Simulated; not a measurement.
# Nb2O10P2, a composed functional: a self-consistent calculation at fixed positions

Program: an electronic-structure code (development build), plane waves with its own PAW datasets. The cell matches entry 1517727 of the Crystallography Open Database, at 1.021 times its volume per atom.

## Input

Lengths are in Å, energies in eV and positions fractional. Keys for the starting density, mixing and convergence are left out.

```yaml
crystal:
  lattice:
    - [6.44824752, 0.0, 0.0]
    - [0.0, 6.44824752, 0.0]
    - [0.0, 0.0, 4.15353012]
  atoms:
    - { symbol: Nb, position: [0.25, 0.25, 0.7819] }
    - { symbol: Nb, position: [0.75, 0.75, 0.2181] }
    - { symbol: O, position: [0.25, 0.25, 0.2036] }
    - { symbol: O, position: [0.75, 0.75, 0.7964] }
    - { symbol: P, position: [0.25, 0.75, 0.5] }
    - { symbol: P, position: [0.75, 0.25, 0.5] }
    - { symbol: O, position: [0.75, 0.4446, 0.2877] }
    - { symbol: O, position: [0.0554, 0.75, 0.2877] }
    - { symbol: O, position: [0.75, 0.0554, 0.2877] }
    - { symbol: O, position: [0.4446, 0.75, 0.2877] }
    - { symbol: O, position: [0.25, 0.5554, 0.7123] }
    - { symbol: O, position: [0.5554, 0.25, 0.7123] }
    - { symbol: O, position: [0.25, 0.9446, 0.7123] }
    - { symbol: O, position: [0.9446, 0.25, 0.7123] }
kpoints:
  mp_grid: { grid: [3, 3, 4], shift: [0.5, 0.5, 0.0] }
magnetization:
  spin_polarized: false
scf:
  occupations: { method: gaussian, width: 0.0163 }
  lower_state_search: "off"
hamiltonian:
  pseudopotentials: { kind: paw }
  xc: { exchange: { pbe: 0.23, rpw86: 0.77 }, correlation: lda }
basis:
  ecutwfc: 420
```

## Result

- Free energy: -16627.8060 eV per cell, -1187.7004 eV per atom (its zero depends on the PAW datasets)
- Energy extrapolated to zero smearing: -16627.8060 eV per cell
- Valence electrons: 96
- k-points at the start of the run: 9
- Spin: not polarised

Electrons near each atom are the smooth valence density's integral over a sphere (radii in Å: Nb 1.40, O 0.95, P 1.39). The spheres may overlap, only waves up to 11 Å⁻¹ are summed, and the values aren't ionic charges.

| Atom | Electrons |
|---|---|
| Nb 1 | 12.09 |
| Nb 2 | 12.09 |
| O 3 | 5.79 |
| O 4 | 5.79 |
| P 5 | 9.73 |
| P 6 | 9.73 |
| O 7 | 5.99 |
| O 8 | 5.99 |
| O 9 | 5.99 |
| O 10 | 5.99 |
| O 11 | 5.99 |
| O 12 | 5.99 |
| O 13 | 5.99 |
| O 14 | 5.99 |

Long-wave Fourier components of the smooth valence density, as its integral over the cell times exp(-iG·r), in electrons:

| h k l | d, Å | Re | Im |
|---|---|---|---|
| 1 1 0 | 4.560 | -8.72 | 0.00 |
| 1 -1 0 | 4.560 | 8.72 | 0.00 |
| 0 0 1 | 4.154 | -8.28 | 0.00 |
| 0 1 1 | 3.492 | 18.0 | 0.00 |
| 0 1 -1 | 3.492 | -18.0 | 0.00 |
| 1 0 1 | 3.492 | 18.0 | 0.00 |
| 1 0 -1 | 3.492 | -18.0 | 0.00 |
| 0 2 0 | 3.224 | -31.2 | 0.00 |
| 2 0 0 | 3.224 | -31.2 | 0.00 |
| 1 1 1 | 3.071 | -11.4 | 0.00 |
| 1 1 -1 | 3.071 | -11.4 | 0.00 |
| 1 -1 1 | 3.071 | 11.4 | 0.00 |
| 1 -1 -1 | 3.071 | 11.4 | 0.00 |
| 0 2 1 | 2.547 | -1.79 | 0.00 |

This state isn't known to be the ground state.
